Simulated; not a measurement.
# Bi2OsO4Lu, PBE with spin-orbit coupling: a self-consistent calculation at fixed positions

Program: an electronic-structure code (development build), plane waves with its own PAW datasets. The cell is a known structure type with other elements put in, at an estimated volume. It was generated, and needn't be a real material.

## Input

Lengths are in Å, energies in eV and positions fractional. Keys for the starting density, mixing and convergence are left out.

```yaml
crystal:
  lattice:
    - [3.65866414, 0.0, 0.0]
    - [0.0, 3.65866414, 0.0]
    - [0.0, 0.0, 9.01981136]
  atoms:
    - { symbol: Bi, position: [0.5, 0.5, 0.7428] }
    - { symbol: Bi, position: [0.5, 0.5, 0.2572] }
    - { symbol: Os, position: [0.0, 0.0, 0.5], spin: 2, spin_axis: [0.53138, -0.74003, 0.41229] }
    - { symbol: O, position: [0.5, 0.0, 0.86] }
    - { symbol: O, position: [0.0, 0.5, 0.86] }
    - { symbol: O, position: [0.5, 0.0, 0.14] }
    - { symbol: O, position: [0.0, 0.5, 0.14] }
    - { symbol: Lu, position: [0.0, 0.0, 0.0] }
kpoints:
  mp_grid: { grid: [5, 5, 2], shift: [0.0, 0.0, 0.0] }
magnetization:
  noncollinear: true
  spin_orbit: true
scf:
  occupations: { method: fermi_dirac }
hamiltonian:
  pseudopotentials: { kind: paw_fr }
  xc: pbe
basis:
  ecutwfc: 420
```

## Result

- Free energy: -53305.7203 eV per cell, -6663.2150 eV per atom (its zero depends on the PAW datasets)
- Energy extrapolated to zero smearing: -53305.6601 eV per cell
- Valence electrons: 95
- k-points at the start of the run: 26
- Spin: spinor wavefunctions
- Total spin moment of the cell: about (1.6, -1.6, 0.0) μB

Electrons near each atom are the smooth valence density's integral over a sphere (radii in Å: Bi 1.40, Os 1.40, O 0.95, Lu 1.40). The spheres may overlap, only waves up to 11 Å⁻¹ are summed, and the values aren't ionic charges. The spin moments are the program's own, under a smooth weight round each atom that overlaps its neighbours', so an atom can show some of a neighbour's spin and they needn't add up to the total.

| Atom | Electrons | Spin moment (x, y, z), μB |
|---|---|---|
| Bi 1 | 13.07 | 0.02, -0.02, 0.00 |
| Bi 2 | 13.07 | 0.02, -0.02, 0.00 |
| Os 3 | 14.29 | 1.00, -1.02, 0.00 |
| O 4 | 5.84 | 0.02, -0.02, 0.00 |
| O 5 | 5.84 | 0.02, -0.02, 0.00 |
| O 6 | 5.84 | 0.02, -0.02, 0.00 |
| O 7 | 5.84 | 0.02, -0.02, 0.00 |
| Lu 8 | 23.37 | 0.00, 0.00, 0.00 |

Long-wave Fourier components of the smooth valence density, as its integral over the cell times exp(-iG·r), in electrons:

| h k l | d, Å | Re | Im |
|---|---|---|---|
| 0 0 1 | 9.020 | 22.3 | 0.00 |
| 0 0 2 | 4.510 | 7.34 | 0.00 |
| 0 1 0 | 3.659 | 11.1 | 0.00 |
| 1 0 0 | 3.659 | 11.1 | 0.00 |
| 0 1 1 | 3.390 | 9.25 | 0.00 |
| 0 1 -1 | 3.390 | 9.25 | 0.00 |
| 1 0 1 | 3.390 | 9.25 | 0.00 |
| 1 0 -1 | 3.390 | 9.25 | 0.00 |
| 0 0 3 | 3.007 | -5.30 | 0.00 |
| 0 1 2 | 2.841 | 40.0 | 0.00 |
| 0 1 -2 | 2.841 | 40.0 | 0.00 |
| 1 0 2 | 2.841 | 40.0 | 0.00 |
| 1 0 -2 | 2.841 | 40.0 | 0.00 |
| 1 1 0 | 2.587 | 20.3 | 0.00 |

This state isn't known to be the ground state.
